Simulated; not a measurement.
# Gd4Se6, PBE: a self-consistent calculation at fixed positions

Program: an electronic-structure code (development build), plane waves with its own PAW datasets. The cell is a known structure type with other elements put in, then strained and with its atoms displaced. It was generated, and needn't be a real material.

## Input

Lengths are in Å, energies in eV and positions fractional. Keys for the starting density, mixing and convergence are left out.

```yaml
crystal:
  lattice:
    - [7.168008, 0.048013, -0.003004]
    - [-3.542423, 6.291004, 0.151348]
    - [-3.572842, 2.236397, 6.619647]
  atoms:
    - { symbol: Gd, position: [0.371177, 0.642685, 0.048332] }
    - { symbol: Gd, position: [0.186737, 0.852437, 0.451188] }
    - { symbol: Gd, position: [0.661302, 0.362294, 0.904061] }
    - { symbol: Gd, position: [0.854217, 0.152415, 0.545277] }
    - { symbol: Se, position: [0.548754, 0.717481, 0.764391] }
    - { symbol: Se, position: [0.218915, 0.048287, 0.726787] }
    - { symbol: Se, position: [0.936477, 0.462013, 0.720567] }
    - { symbol: Se, position: [0.445971, 0.274332, 0.204957] }
    - { symbol: Se, position: [0.786227, 0.972509, 0.242731] }
    - { symbol: Se, position: [0.073254, 0.53197, 0.301725] }
kpoints:
  mp_grid: { grid: [3, 3, 3], shift: [0.5, 0.5, 0.5] }
magnetization:
  spin_polarized: false
scf:
  occupations: { method: fermi_dirac }
  lower_state_search: "off"
hamiltonian:
  pseudopotentials: { kind: paw }
  xc: pbe
basis:
  ecutwfc: 420
```

## Result

- Free energy: -70131.0813 eV per cell, -7013.1081 eV per atom (its zero depends on the PAW datasets)
- Energy extrapolated to zero smearing: -70129.4277 eV per cell
- Valence electrons: 168
- k-points at the start of the run: 14
- Spin: not polarised

Electrons near each atom are the smooth valence density's integral over a sphere (radii in Å: Gd 1.40, Se 1.40). The spheres may overlap, only waves up to 11 Å⁻¹ are summed, and the values aren't ionic charges.

| Atom | Electrons |
|---|---|
| Gd 1 | 15.86 |
| Gd 2 | 15.82 |
| Gd 3 | 15.88 |
| Gd 4 | 15.89 |
| Se 5 | 15.20 |
| Se 6 | 15.10 |
| Se 7 | 15.15 |
| Se 8 | 15.15 |
| Se 9 | 15.03 |
| Se 10 | 15.09 |

Long-wave Fourier components of the smooth valence density, as the integral over the cell of the density times exp(-iG·r), in electrons:

| h k l | d, Å | Re | Im |
|---|---|---|---|
| 0 0 1 | 6.563 | -5.55 | 4.72 |
| 1 0 0 | 6.012 | 1.61 | -1.42 |
| 1 -1 -1 | 5.953 | 3.28 | 0.35 |
| 0 1 0 | 5.927 | -6.77 | -2.48 |
| 0 1 1 | 5.430 | -26.3 | -4.85 |
| 1 0 -1 | 5.234 | -31.2 | 5.39 |
| 1 -1 0 | 5.188 | -19.6 | 3.71 |
| 1 0 1 | 3.914 | -44.8 | 3.28 |
| 1 -1 -2 | 3.901 | -29.9 | 15.6 |
| 0 1 -1 | 3.795 | -24.9 | 3.80 |
| 1 1 0 | 3.649 | 24.3 | -6.24 |
| 1 -2 -1 | 3.607 | 9.85 | -6.82 |
| 2 -1 -1 | 3.584 | 2.97 | -11.2 |
| 0 1 2 | 3.414 | -4.51 | -4.74 |

This state isn't known to be the ground state. Spin polarisation was switched off, and a magnetic state may lie much lower.
